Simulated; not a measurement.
# K4Au4S4, PBE: a self-consistent calculation at fixed positions

Program: an electronic-structure code (development build), plane waves with its own PAW datasets. The cell is disordered. It was generated, and needn't be a real material.

## Input

Lengths are in Å, energies in eV and positions fractional. Keys for the starting density, mixing and convergence are left out.

```yaml
crystal:
  lattice:
    - [6.972536, 0.600262, 0.413712]
    - [-0.107144, 8.006356, 0.256792]
    - [-0.505618, -0.596911, 5.998966]
  atoms:
    - { symbol: K, position: [0.441904, 0.924025, 0.674541] }
    - { symbol: K, position: [0.954402, 0.47555, 0.703967] }
    - { symbol: K, position: [0.93681, 0.034634, 0.480903] }
    - { symbol: K, position: [0.420583, 0.260755, 0.288236] }
    - { symbol: Au, position: [0.232339, 0.743215, 0.057388] }
    - { symbol: Au, position: [0.048786, 0.148635, 0.995037] }
    - { symbol: Au, position: [0.852101, 0.851046, 0.931936] }
    - { symbol: Au, position: [0.79294, 0.461573, 0.196188] }
    - { symbol: S, position: [0.351456, 0.300434, 0.789188] }
    - { symbol: S, position: [0.682238, 0.202579, 0.883061] }
    - { symbol: S, position: [0.548686, 0.889436, 0.183909] }
    - { symbol: S, position: [0.269399, 0.615071, 0.448113] }
kpoints:
  mp_grid: { grid: [3, 3, 3], shift: [0.5, 0.5, 0.0] }
magnetization:
  spin_polarized: false
scf:
  occupations: { method: fermi_dirac }
  lower_state_search: "off"
hamiltonian:
  pseudopotentials: { kind: paw }
  xc: pbe
basis:
  ecutwfc: 420
```

## Result

- Free energy: -62357.9611 eV per cell, -5196.4968 eV per atom (its zero depends on the PAW datasets)
- Energy extrapolated to zero smearing: -62357.8413 eV per cell
- Valence electrons: 136
- k-points at the start of the run: 14
- Spin: not polarised

Electrons near each atom are the smooth valence density's integral over a sphere (radii in Å: K 1.40, Au 1.40, S 1.32). The spheres may overlap, only waves up to 11 Å⁻¹ are summed, and the values aren't ionic charges.

| Atom | Electrons |
|---|---|
| K 1 | 7.90 |
| K 2 | 7.88 |
| K 3 | 7.84 |
| K 4 | 7.90 |
| Au 5 | 17.63 |
| Au 6 | 17.71 |
| Au 7 | 17.71 |
| Au 8 | 17.62 |
| S 9 | 5.11 |
| S 10 | 5.12 |
| S 11 | 5.13 |
| S 12 | 5.06 |

Long-wave Fourier components of the smooth valence density, as the integral over the cell of the density times exp(-iG·r), in electrons:

| h k l | d, Å | Re | Im |
|---|---|---|---|
| 0 1 0 | 7.973 | 9.43 | 3.00 |
| 1 0 0 | 6.988 | 22.9 | 3.63 |
| 0 0 1 | 6.034 | 40.6 | -6.67 |
| 1 1 0 | 5.454 | 8.81 | -5.77 |
| 1 -1 0 | 5.077 | -4.63 | -2.15 |
| 0 1 -1 | 4.966 | 11.1 | -6.56 |
| 0 1 1 | 4.671 | 8.67 | 22.9 |
| 1 0 -1 | 4.633 | 17.4 | -3.09 |
| 1 0 1 | 4.505 | 20.8 | 8.13 |
| 1 1 -1 | 4.185 | 20.8 | 7.64 |
| 0 2 0 | 3.986 | -5.92 | 10.8 |
| 1 -1 1 | 3.923 | -4.36 | 4.67 |
| 1 1 1 | 3.921 | -1.37 | -14.9 |
| 1 -1 -1 | 3.847 | 18.2 | -7.56 |

This state isn't known to be the ground state.
